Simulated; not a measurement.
# SrCl2, PBE: a self-consistent calculation at fixed positions

Program: an electronic-structure code (development build), plane waves with its own PAW datasets. The cell is strained, with displaced atoms. It was generated, and needn't be a real material.

## Input

Lengths are in Å, energies in eV and positions fractional. Keys for the starting density, mixing and convergence are left out.

```yaml
crystal:
  lattice:
    - [-0.049843, 3.505984, 3.514195]
    - [3.45658, -0.021851, 3.486203]
    - [3.432627, 3.454039, 0.002102]
  atoms:
    - { symbol: Sr, position: [0.056105, 0.993873, 0.98477] }
    - { symbol: Cl, position: [0.138423, 0.247029, 0.37435] }
    - { symbol: Cl, position: [0.729193, 0.80627, 0.707558] }
kpoints:
  mp_grid: { grid: [5, 5, 5], shift: [0.0, 0.5, 0.5] }
magnetization:
  spin_polarized: false
scf:
  occupations: { method: fermi_dirac }
  lower_state_search: "off"
hamiltonian:
  pseudopotentials: { kind: paw }
  xc: pbe
basis:
  ecutwfc: 420
```

## Result

- Free energy: -5709.8028 eV per cell, -1903.2676 eV per atom (its zero depends on the PAW datasets)
- Energy extrapolated to zero smearing: -5709.8028 eV per cell
- Valence electrons: 24
- k-points at the start of the run: 63
- Spin: not polarised

Electrons near each atom are the smooth valence density's integral over a sphere (radii in Å: Sr 1.40, Cl 1.28). The spheres may overlap, only waves up to 11 Å⁻¹ are summed, and the values aren't ionic charges.

| Atom | Electrons |
|---|---|
| Sr 1 | 8.08 |
| Cl 2 | 6.33 |
| Cl 3 | 6.28 |

Long-wave Fourier components of the smooth valence density, as its integral over the cell times exp(-iG·r), in electrons:

| h k l | d, Å | Re | Im |
|---|---|---|---|
| 1 0 0 | 4.076 | 8.34 | -1.01 |
| 0 1 0 | 4.033 | 7.95 | -0.07 |
| 1 1 1 | 3.999 | 6.49 | -1.33 |
| 0 0 1 | 3.995 | 1.32 | 1.82 |
| 1 1 0 | 3.499 | -2.28 | -3.63 |
| 1 0 1 | 3.490 | -3.01 | -2.72 |
| 0 1 1 | 3.469 | -1.99 | 4.11 |
| 1 -1 0 | 2.487 | 7.63 | 1.41 |
| 2 1 1 | 2.482 | 7.61 | 0.00 |
| 1 0 -1 | 2.473 | 5.94 | 0.67 |
| 0 1 -1 | 2.461 | 7.29 | 0.17 |
| 1 2 1 | 2.454 | 8.38 | -1.50 |
| 1 1 2 | 2.435 | 7.35 | -1.53 |
| 2 0 1 | 2.123 | 2.12 | -1.56 |

This state isn't known to be the ground state.
